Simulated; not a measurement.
# Fe2N4O8, PBE: a self-consistent calculation at fixed positions

Program: an electronic-structure code (development build), plane waves with its own PAW datasets. The cell is a known structure type with other elements put in, at an estimated volume. It was generated, and needn't be a real material.

## Input

Lengths are in Å, energies in eV and positions fractional. Keys for the starting density, mixing and convergence are left out.

```yaml
crystal:
  lattice:
    - [0.0, 3.866901, 3.866901]
    - [3.866901, 0.0, 3.866901]
    - [3.866901, 3.866901, 0.0]
  atoms:
    - { symbol: Fe, position: [0.125, 0.125, 0.125] }
    - { symbol: Fe, position: [0.875, 0.875, 0.875] }
    - { symbol: "N", position: [0.5, 0.5, 0.5] }
    - { symbol: "N", position: [0.0, 0.5, 0.5] }
    - { symbol: "N", position: [0.5, 0.5, 0.0] }
    - { symbol: "N", position: [0.5, 0.0, 0.5] }
    - { symbol: O, position: [0.2633, 0.2633, 0.2633] }
    - { symbol: O, position: [0.2899, 0.7367, 0.7367] }
    - { symbol: O, position: [0.2633, 0.2633, 0.7101] }
    - { symbol: O, position: [0.7367, 0.2899, 0.7367] }
    - { symbol: O, position: [0.7101, 0.2633, 0.2633] }
    - { symbol: O, position: [0.7367, 0.7367, 0.7367] }
    - { symbol: O, position: [0.2633, 0.7101, 0.2633] }
    - { symbol: O, position: [0.7367, 0.7367, 0.2899] }
kpoints:
  mp_grid: { grid: [4, 4, 4], shift: [0.0, 0.0, 0.0] }
magnetization:
  spin_polarized: false
scf:
  occupations: { method: fermi_dirac }
  lower_state_search: "off"
hamiltonian:
  pseudopotentials: { kind: paw }
  xc: pbe
basis:
  ecutwfc: 420
```

## Result

- Free energy: -14998.1386 eV per cell, -1071.2956 eV per atom (its zero depends on the PAW datasets)
- Energy extrapolated to zero smearing: -14997.9426 eV per cell
- Valence electrons: 100
- k-points at the start of the run: 8
- Spin: not polarised

Electrons near each atom are the smooth valence density's integral over a sphere (radii in Å: Fe 1.40, N 1.02, O 0.95). The spheres may overlap, only waves up to 11 Å⁻¹ are summed, and the values aren't ionic charges.

| Atom | Electrons |
|---|---|
| Fe 1 | 16.66 |
| Fe 2 | 16.66 |
| N 3 | 4.42 |
| N 4 | 4.42 |
| N 5 | 4.42 |
| N 6 | 4.42 |
| O 7 | 5.54 |
| O 8 | 5.54 |
| O 9 | 5.54 |
| O 10 | 5.54 |
| O 11 | 5.54 |
| O 12 | 5.54 |
| O 13 | 5.54 |
| O 14 | 5.54 |

Long-wave Fourier components of the smooth valence density, as its integral over the cell times exp(-iG·r), in electrons:

| h k l | d, Å | Re | Im |
|---|---|---|---|
| 0 1 0 | 4.465 | 5.92 | 0.00 |
| 1 0 0 | 4.465 | 5.92 | 0.00 |
| 1 1 1 | 4.465 | -5.92 | 0.00 |
| 0 0 1 | 4.465 | 5.92 | 0.00 |
| 1 2 1 | 2.734 | -22.3 | 0.00 |
| 1 -1 0 | 2.734 | 22.3 | 0.00 |
| 2 1 1 | 2.734 | -22.3 | 0.00 |
| 0 1 -1 | 2.734 | 22.3 | 0.00 |
| 1 0 -1 | 2.734 | 22.3 | 0.00 |
| 1 1 2 | 2.734 | -22.3 | 0.00 |
| 0 2 1 | 2.332 | -17.2 | 0.00 |
| 2 0 1 | 2.332 | -17.2 | 0.00 |
| 2 2 1 | 2.332 | -17.2 | 0.00 |
| 1 1 -1 | 2.332 | 17.2 | 0.00 |

This state isn't known to be the ground state.
